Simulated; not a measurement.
# Hg4Se4, a composed functional: a self-consistent calculation at fixed positions

Program: an electronic-structure code (development build), plane waves with its own PAW datasets. The cell is a known structure type with other elements put in, at an estimated volume. It was generated, and needn't be a real material.

## Input

Lengths are in Å, energies in eV and positions fractional. Keys for the starting density, mixing and convergence are left out.

```yaml
crystal:
  lattice:
    - [2.153876, 3.730622, 0.0]
    - [-2.153876, 3.730622, 0.0]
    - [0.0, 0.0, 14.073047]
  atoms:
    - { symbol: Hg, position: [0.0, 0.0, 0.0] }
    - { symbol: Hg, position: [0.0, 0.0, 0.5] }
    - { symbol: Hg, position: [0.33333, 0.33334, 0.25] }
    - { symbol: Hg, position: [0.66666, 0.66667, 0.75] }
    - { symbol: Se, position: [0.0, 0.0, 0.1875] }
    - { symbol: Se, position: [0.0, 0.0, 0.6875] }
    - { symbol: Se, position: [0.33333, 0.33334, 0.4375] }
    - { symbol: Se, position: [0.66666, 0.66667, 0.9375] }
kpoints:
  mp_grid: { grid: [3, 3, 1], shift: [0, 0, 0] }
magnetization:
  spin_polarized: false
scf:
  occupations: { method: fermi_dirac }
hamiltonian:
  pseudopotentials: { kind: paw }
  xc:
    exchange: pbe
    correlation: pbe
    exx: { coeff: 0.13, omega: 0.144 }
basis:
  ecutwfc: 420
```

## Result

The hybrid ran on the mesh above. Its free energy and density were then corrected to a 5×5×2 mesh, by adding the change that a PBE run showed between the two meshes.

- Free energy: -77141.6373 eV per cell, -9642.7047 eV per atom (its zero depends on the PAW datasets)
- Valence electrons: 144
- k-points at the start of the run: 3
- Spin: not polarised

Electrons near each atom are the smooth valence density's integral over a sphere (radii in Å: Hg 1.40, Se 1.40). The spheres may overlap, only waves up to 11 Å⁻¹ are summed, and the values aren't ionic charges.

| Atom | Electrons |
|---|---|
| Hg 1 | 18.62 |
| Hg 2 | 18.62 |
| Hg 3 | 18.63 |
| Hg 4 | 18.63 |
| Se 5 | 15.07 |
| Se 6 | 15.07 |
| Se 7 | 15.05 |
| Se 8 | 15.05 |

Long-wave Fourier components of the smooth valence density, as its integral over the cell times exp(-iG·r), in electrons:

| h k l | d, Å | Re | Im |
|---|---|---|---|
| 0 1 0 | 3.731 | 26.8 | 0.00 |
| 1 0 0 | 3.731 | 26.8 | 0.00 |
| 1 1 0 | 3.731 | 26.8 | 0.00 |
| 0 1 1 | 3.606 | -32.7 | 19.3 |
| 0 1 -1 | 3.606 | 32.7 | 19.3 |
| 1 0 1 | 3.606 | -32.7 | 19.3 |
| 1 0 -1 | 3.606 | 32.7 | 19.3 |
| 1 1 1 | 3.606 | 32.7 | -19.3 |
| 1 1 -1 | 3.606 | -32.7 | -19.3 |
| 0 0 4 | 3.518 | 56.0 | 47.7 |
| 0 1 2 | 3.296 | 15.8 | -24.4 |
| 0 1 -2 | 3.296 | 15.8 | 24.4 |
| 1 0 2 | 3.296 | 15.8 | -24.4 |
| 1 0 -2 | 3.296 | 15.8 | 24.4 |

This state isn't known to be the ground state.
